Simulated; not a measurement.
# KF2, a composed functional: a self-consistent calculation at fixed positions

Program: an electronic-structure code (development build), plane waves with its own PAW datasets. The cell is a known structure type with other elements put in, at an estimated volume. It was generated, and needn't be a real material.

## Input

Lengths are in Å, energies in eV and positions fractional. Keys for the starting density, mixing and convergence are left out.

```yaml
crystal:
  lattice:
    - [0.0, 3.081132, 3.081132]
    - [3.081132, 0.0, 3.081132]
    - [3.081132, 3.081132, 0.0]
  atoms:
    - { symbol: K, position: [0.0, 0.0, 0.0] }
    - { symbol: F, position: [0.25, 0.25, 0.25] }
    - { symbol: F, position: [0.75, 0.75, 0.75] }
kpoints:
  mp_grid: { grid: [5, 5, 5], shift: [0.0, 0.0, 0.0] }
magnetization:
  spin_polarized: false
scf:
  occupations: { method: fermi_dirac }
  lower_state_search: "off"
hamiltonian:
  pseudopotentials: { kind: paw }
  xc: { exchange: pbe, correlation: vwn5 }
basis:
  ecutwfc: 420
```

## Result

- Free energy: -3193.8475 eV per cell, -1064.6158 eV per atom (its zero depends on the PAW datasets)
- Energy extrapolated to zero smearing: -3193.7272 eV per cell
- Valence electrons: 23
- k-points at the start of the run: 10
- Spin: not polarised

Electrons near each atom are the smooth valence density's integral over a sphere (radii in Å: K 1.40, F 0.96). The spheres may overlap, only waves up to 11 Å⁻¹ are summed, and the values aren't ionic charges.

| Atom | Electrons |
|---|---|
| K 1 | 7.86 |
| F 2 | 6.50 |
| F 3 | 6.50 |

Long-wave Fourier components of the smooth valence density, as its integral over the cell times exp(-iG·r), in electrons:

| h k l | d, Å | Re | Im |
|---|---|---|---|
| 0 1 0 | 3.558 | 5.83 | 0.00 |
| 1 0 0 | 3.558 | 5.83 | 0.00 |
| 0 0 1 | 3.558 | 5.83 | 0.00 |
| 1 1 1 | 3.558 | 5.83 | 0.00 |
| 0 1 1 | 3.081 | -5.84 | 0.00 |
| 1 0 1 | 3.081 | -5.84 | 0.00 |
| 1 1 0 | 3.081 | -5.84 | 0.00 |
| 0 1 -1 | 2.179 | 12.0 | 0.00 |
| 1 0 -1 | 2.179 | 12.0 | 0.00 |
| 1 1 2 | 2.179 | 12.0 | 0.00 |
| 1 2 1 | 2.179 | 12.0 | 0.00 |
| 1 -1 0 | 2.179 | 12.0 | 0.00 |
| 2 1 1 | 2.179 | 12.0 | 0.00 |
| 0 1 2 | 1.858 | 2.55 | 0.00 |

This state isn't known to be the ground state.
